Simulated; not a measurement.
# LaN, r2SCAN: a self-consistent calculation at fixed positions

Program: an electronic-structure code (development build), plane waves with its own PAW datasets. The cell is a known structure type with other elements put in, at an estimated volume. It was generated, and needn't be a real material.

## Input

Lengths are in Å, energies in eV and positions fractional. Keys for the starting density, mixing and convergence are left out.

```yaml
crystal:
  lattice:
    - [0.0, 2.541916, 2.541916]
    - [2.541916, 0.0, 2.541916]
    - [2.541916, 2.541916, 0.0]
  atoms:
    - { symbol: La, position: [0.0, 0.0, 0.0] }
    - { symbol: "N", position: [0.5, 0.5, 0.5] }
kpoints:
  mp_grid: { grid: [6, 6, 6], shift: [0.0, 0.0, 0.0] }
magnetization:
  spin_polarized: false
scf:
  occupations: { method: fermi_dirac, width: 0.0167 }
  lower_state_search: "off"
hamiltonian:
  pseudopotentials: { kind: paw }
  xc: r2scan
basis:
  ecutwfc: 500
```

## Result

- Free energy: -6652.2619 eV per cell, -3326.1310 eV per atom (its zero depends on the PAW datasets)
- Energy extrapolated to zero smearing: -6652.2619 eV per cell
- Valence electrons: 16
- k-points at the start of the run: 16
- Spin: not polarised

Electrons near each atom are the smooth valence density's integral over a sphere (radii in Å: La 1.40, N 1.02). The spheres may overlap, only waves up to 11 Å⁻¹ are summed, and the values aren't ionic charges.

| Atom | Electrons |
|---|---|
| La 1 | 8.40 |
| N 2 | 4.89 |

Long-wave Fourier components of the smooth valence density, as its integral over the cell times exp(-iG·r), in electrons:

| h k l | d, Å | Re | Im |
|---|---|---|---|
| 0 0 1 | 2.935 | 0.41 | 0.00 |
| 0 1 0 | 2.935 | 0.41 | 0.00 |
| 1 0 0 | 2.935 | 0.41 | 0.00 |
| 1 1 1 | 2.935 | 0.41 | 0.00 |
| 0 1 1 | 2.542 | 6.01 | 0.00 |
| 1 0 1 | 2.542 | 6.01 | 0.00 |
| 1 1 0 | 2.542 | 6.01 | 0.00 |
| 0 1 -1 | 1.797 | 2.43 | 0.00 |
| 1 0 -1 | 1.797 | 2.43 | 0.00 |
| 1 1 2 | 1.797 | 2.43 | 0.00 |
| 1 -1 0 | 1.797 | 2.43 | 0.00 |
| 1 2 1 | 1.797 | 2.43 | 0.00 |
| 2 1 1 | 1.797 | 2.43 | 0.00 |
| 0 1 2 | 1.533 | -0.85 | 0.00 |

This state isn't known to be the ground state.
